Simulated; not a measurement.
# Ag2O2S2La2, PBE: a self-consistent calculation at fixed positions

Program: an electronic-structure code (development build), plane waves with its own PAW datasets. The cell is strained, with displaced atoms. It was generated, and needn't be a real material.

## Input

Lengths are in Å, energies in eV and positions fractional. Keys for the starting density, mixing and convergence are left out.

```yaml
crystal:
  lattice:
    - [3.971933, -0.014076, -0.001647]
    - [-0.014076, 3.977335, 0.004064]
    - [-0.003676, 0.00907, 8.856305]
  atoms:
    - { symbol: Ag, position: [0.747447, 0.245177, 0.503808] }
    - { symbol: Ag, position: [0.260243, 0.75813, 0.49918] }
    - { symbol: O, position: [0.728155, 0.241168, 0.001971] }
    - { symbol: O, position: [0.231168, 0.766081, 0.996221] }
    - { symbol: S, position: [0.244095, 0.231831, 0.671311] }
    - { symbol: S, position: [0.731728, 0.733366, 0.308471] }
    - { symbol: La, position: [0.243035, 0.264231, 0.124639] }
    - { symbol: La, position: [0.766255, 0.713061, 0.860796] }
kpoints:
  mp_grid: { grid: [5, 5, 2], shift: [0.5, 0.5, 0.0] }
magnetization:
  spin_polarized: false
scf:
  occupations: { method: fermi_dirac, width: 0.0502 }
  lower_state_search: "off"
hamiltonian:
  pseudopotentials: { kind: paw }
  xc: pbe
basis:
  ecutwfc: 420
```

## Result

- Free energy: -30630.3631 eV per cell, -3828.7954 eV per atom (its zero depends on the PAW datasets)
- Energy extrapolated to zero smearing: -30630.3631 eV per cell
- Valence electrons: 84
- k-points at the start of the run: 26
- Spin: not polarised

Electrons near each atom are the smooth valence density's integral over a sphere (radii in Å: Ag 1.40, O 0.95, S 1.32, La 1.40). The spheres may overlap, only waves up to 11 Å⁻¹ are summed, and the values aren't ionic charges.

| Atom | Electrons |
|---|---|
| Ag 1 | 18.25 |
| Ag 2 | 18.25 |
| O 3 | 5.78 |
| O 4 | 5.78 |
| S 5 | 5.49 |
| S 6 | 5.38 |
| La 7 | 8.43 |
| La 8 | 8.37 |

Long-wave Fourier components of the smooth valence density, as its integral over the cell times exp(-iG·r), in electrons:

| h k l | d, Å | Re | Im |
|---|---|---|---|
| 0 0 1 | 8.856 | -16.0 | 0.67 |
| 0 0 2 | 4.428 | 35.2 | -1.28 |
| 0 1 0 | 3.977 | 0.15 | -0.16 |
| 1 0 0 | 3.972 | -0.72 | -0.02 |
| 0 1 1 | 3.631 | -2.77 | 0.03 |
| 0 1 -1 | 3.625 | -0.35 | -0.19 |
| 1 0 -1 | 3.625 | 3.39 | -0.79 |
| 1 0 1 | 3.623 | -0.10 | 0.74 |
| 0 1 2 | 2.962 | -10.8 | -2.15 |
| 1 0 -2 | 2.958 | 9.67 | -1.18 |
| 0 1 -2 | 2.956 | 14.6 | -0.26 |
| 1 0 2 | 2.955 | -11.6 | -1.19 |
| 0 0 3 | 2.952 | -17.3 | 0.96 |
| 1 -1 0 | 2.820 | -21.0 | -1.85 |

This state isn't known to be the ground state.
